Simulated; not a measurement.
# S3SeN4C4Ca2, a composed functional: a self-consistent calculation at fixed positions

Program: an electronic-structure code (development build), plane waves with its own PAW datasets. The cell is a crystal's, with a point defect. It was generated, and needn't be a real material.

## Input

Lengths are in Å, energies in eV and positions fractional. Keys for the starting density, mixing and convergence are left out.

```yaml
crystal:
  lattice:
    - [5.189225, 3.357471, -0.067636]
    - [5.110786, -3.240046, -0.008781]
    - [0.183193, 0.073486, -8.12867]
  atoms:
    - { symbol: S, position: [0.738337, 0.858717, 0.323404] }
    - { symbol: S, position: [0.143817, 0.259622, 0.175098] }
    - { symbol: Se, position: [0.259744, 0.146091, 0.676814] }
    - { symbol: S, position: [0.85201, 0.740434, 0.824437] }
    - { symbol: "N", position: [0.773828, 0.337934, 0.551667] }
    - { symbol: "N", position: [0.660491, 0.222359, 0.949826] }
    - { symbol: "N", position: [0.227914, 0.659818, 0.449399] }
    - { symbol: "N", position: [0.337612, 0.773635, 0.05014] }
    - { symbol: C, position: [0.976931, 0.260786, 0.602057] }
    - { symbol: C, position: [0.741649, 0.025808, 0.897229] }
    - { symbol: C, position: [0.025182, 0.747068, 0.398137] }
    - { symbol: C, position: [0.256425, 0.975448, 0.101093] }
    - { symbol: Ca, position: [0.590856, 0.408076, 0.24872] }
    - { symbol: Ca, position: [0.406707, 0.591815, 0.748629] }
kpoints:
  mp_grid: { grid: [3, 4, 3], shift: [0.0, 0.0, 0.0] }
magnetization:
  spin_polarized: false
scf:
  occupations: { method: tetrahedron }
  lower_state_search: "off"
hamiltonian:
  pseudopotentials: { kind: paw }
  xc: { exchange: r2scan, correlation: pbesol }
total_charge: -2
basis:
  ecutwfc: 500
```

## Result

- Free energy: -14406.2072 eV per cell, -1029.0148 eV per atom (its zero depends on the PAW datasets)
- Valence electrons: 92
- k-points at the start of the run: 19
- Spin: not polarised

Electrons near each atom are the smooth valence density's integral over a sphere (radii in Å: S 1.32, Se 1.40, N 1.02, C 1.06, Ca 1.40). The spheres may overlap, only waves up to 11 Å⁻¹ are summed, and the values aren't ionic charges.

| Atom | Electrons |
|---|---|
| S 1 | 5.55 |
| S 2 | 5.66 |
| Se 3 | 15.52 |
| S 4 | 5.66 |
| N 5 | 5.27 |
| N 6 | 5.42 |
| N 7 | 5.27 |
| N 8 | 5.37 |
| C 9 | 4.70 |
| C 10 | 4.87 |
| C 11 | 4.57 |
| C 12 | 4.79 |
| Ca 13 | 8.35 |
| Ca 14 | 8.37 |

Long-wave Fourier components of the smooth valence density, as its integral over the cell times exp(-iG·r), in electrons:

| h k l | d, Å | Re | Im |
|---|---|---|---|
| 0 0 1 | 8.126 | -4.29 | 8.75 |
| 1 0 0 | 5.612 | -6.06 | -9.47 |
| 0 1 0 | 5.497 | 0.47 | -7.55 |
| 1 1 0 | 5.147 | 7.59 | -4.99 |
| 1 0 1 | 4.686 | 1.04 | 3.64 |
| 0 1 1 | 4.556 | 11.6 | 8.03 |
| 1 0 -1 | 4.552 | -16.2 | 4.58 |
| 0 1 -1 | 4.550 | -0.51 | -1.61 |
| 1 1 1 | 4.407 | 7.80 | -4.68 |
| 1 1 -1 | 4.291 | -1.41 | 9.19 |
| 0 0 2 | 4.063 | -11.5 | -7.39 |
| 1 0 2 | 3.341 | -11.6 | 5.51 |
| 1 -1 0 | 3.298 | 5.16 | -5.24 |
| 0 1 2 | 3.269 | -13.5 | 0.44 |

This state isn't known to be the ground state.
